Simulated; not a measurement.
# Be2C, a composed functional: a self-consistent calculation at fixed positions

Program: an electronic-structure code (development build), plane waves with its own PAW datasets. The cell matches entry 9009053 of the Crystallography Open Database, at 0.989 times its volume per atom.

## Input

Lengths are in Å, energies in eV and positions fractional. Keys for the starting density, mixing and convergence are left out.

```yaml
crystal:
  lattice:
    - [0.0, 2.15724182, 2.15724182]
    - [2.15724182, 0.0, 2.15724182]
    - [2.15724182, 2.15724182, 0.0]
  atoms:
    - { symbol: Be, position: [0.25, 0.25, 0.25] }
    - { symbol: Be, position: [0.75, 0.75, 0.75] }
    - { symbol: C, position: [0.0, 0.0, 0.0] }
kpoints:
  mp_grid: { grid: [7, 7, 7], shift: [0.0, 0.0, 0.0] }
magnetization:
  spin_polarized: false
scf:
  occupations: { method: gaussian, width: 0.1871 }
  lower_state_search: "off"
hamiltonian:
  pseudopotentials: { kind: paw }
  xc: { exchange: { rpw86: 0.88, pbe: 0.12 }, correlation: pbe }
basis:
  ecutwfc: 420
```

## Result

- Free energy: -443.6105 eV per cell, -147.8702 eV per atom (its zero depends on the PAW datasets)
- Energy extrapolated to zero smearing: -443.6105 eV per cell
- Valence electrons: 8
- k-points at the start of the run: 20
- Spin: not polarised

Electrons near each atom are the smooth valence density's integral over a sphere (radii in Å: Be 1.31, C 1.06). The spheres may overlap, only waves up to 11 Å⁻¹ are summed, and the values aren't ionic charges.

| Atom | Electrons |
|---|---|
| Be 1 | 3.19 |
| Be 2 | 3.19 |
| C 3 | 4.21 |

Long-wave Fourier components of the smooth valence density, as its integral over the cell times exp(-iG·r), in electrons:

| h k l | d, Å | Re | Im |
|---|---|---|---|
| 0 0 1 | 2.491 | 2.02 | 0.00 |
| 0 1 0 | 2.491 | 2.02 | 0.00 |
| 1 0 0 | 2.491 | 2.02 | 0.00 |
| 1 1 1 | 2.491 | 2.02 | 0.00 |
| 0 1 1 | 2.157 | 1.15 | 0.00 |
| 1 0 1 | 2.157 | 1.15 | 0.00 |
| 1 1 0 | 2.157 | 1.15 | 0.00 |
| 0 1 -1 | 1.525 | 0.37 | 0.00 |
| 1 0 -1 | 1.525 | 0.37 | 0.00 |
| 1 1 2 | 1.525 | 0.37 | 0.00 |
| 1 2 1 | 1.525 | 0.37 | 0.00 |
| 1 -1 0 | 1.525 | 0.37 | 0.00 |
| 2 1 1 | 1.525 | 0.37 | 0.00 |
| 0 1 2 | 1.301 | 0.15 | 0.00 |

This state isn't known to be the ground state.
